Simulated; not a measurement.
# K2GaCl6, a composed functional: a self-consistent calculation at fixed positions

Program: an electronic-structure code (development build), plane waves with its own PAW datasets. The cell is a known structure type with other elements put in, at an estimated volume, with no exact symmetry. It was generated, and needn't be a real material.

## Input

Lengths are in Å, energies in eV and positions fractional. Keys for the starting density, mixing and convergence are left out.

```yaml
crystal:
  lattice:
    - [0.03501957, 5.15871423, 5.20070685]
    - [4.84687886, 0.00411645, 5.23160997]
    - [4.87042563, 5.21316513, -0.01943133]
  atoms:
    - { symbol: K, position: [0.271439, 0.234532, 0.253888] }
    - { symbol: K, position: [0.731881, 0.759986, 0.73364] }
    - { symbol: Ga, position: [0.993047, 0.987183, 0.999011] }
    - { symbol: Cl, position: [0.73685, 0.25105, 0.243098] }
    - { symbol: Cl, position: [0.246936, 0.743485, 0.238242] }
    - { symbol: Cl, position: [0.280821, 0.733629, 0.764815] }
    - { symbol: Cl, position: [0.78852, 0.219953, 0.76925] }
    - { symbol: Cl, position: [0.222541, 0.251196, 0.779463] }
    - { symbol: Cl, position: [0.742934, 0.757893, 0.249978] }
kpoints:
  mp_grid: { grid: [3, 3, 3], shift: [0.5, 0.5, 0.5] }
magnetization:
  spin_polarized: false
scf:
  occupations: { method: fermi_dirac }
  lower_state_search: "off"
hamiltonian:
  pseudopotentials: { kind: paw }
  xc: { exchange: r2scan, correlation: pbe }
basis:
  ecutwfc: 500
```

## Result

- Free energy: -13390.0378 eV per cell, -1487.7820 eV per atom (its zero depends on the PAW datasets)
- Energy extrapolated to zero smearing: -13389.9123 eV per cell
- Valence electrons: 73
- k-points at the start of the run: 14
- Spin: not polarised

Electrons near each atom are the smooth valence density's integral over a sphere (radii in Å: K 1.40, Ga 1.40, Cl 1.28). The spheres may overlap, only waves up to 11 Å⁻¹ are summed, and the values aren't ionic charges.

| Atom | Electrons |
|---|---|
| K 1 | 7.78 |
| K 2 | 7.78 |
| Ga 3 | 11.85 |
| Cl 4 | 6.15 |
| Cl 5 | 6.15 |
| Cl 6 | 6.18 |
| Cl 7 | 6.24 |
| Cl 8 | 6.15 |
| Cl 9 | 6.18 |

Long-wave Fourier components of the smooth valence density, as its integral over the cell times exp(-iG·r), in electrons:

| h k l | d, Å | Re | Im |
|---|---|---|---|
| 0 0 1 | 5.896 | 13.5 | -0.12 |
| 1 1 1 | 5.870 | 16.4 | 1.44 |
| 0 1 0 | 5.859 | 13.0 | 1.01 |
| 1 0 0 | 5.814 | 10.1 | 0.50 |
| 1 1 0 | 5.226 | 8.17 | 0.34 |
| 1 0 1 | 5.183 | 8.62 | 0.93 |
| 0 1 1 | 4.841 | 7.92 | -0.41 |
| 0 1 -1 | 3.698 | 12.6 | -0.68 |
| 2 1 1 | 3.662 | 12.1 | 1.66 |
| 1 1 2 | 3.559 | 12.7 | 2.27 |
| 1 2 1 | 3.555 | 12.2 | 3.82 |
| 1 0 -1 | 3.547 | 12.7 | -2.40 |
| 1 -1 0 | 3.517 | 12.7 | 3.27 |
| 1 1 -1 | 3.135 | 8.13 | 0.79 |

This state isn't known to be the ground state.
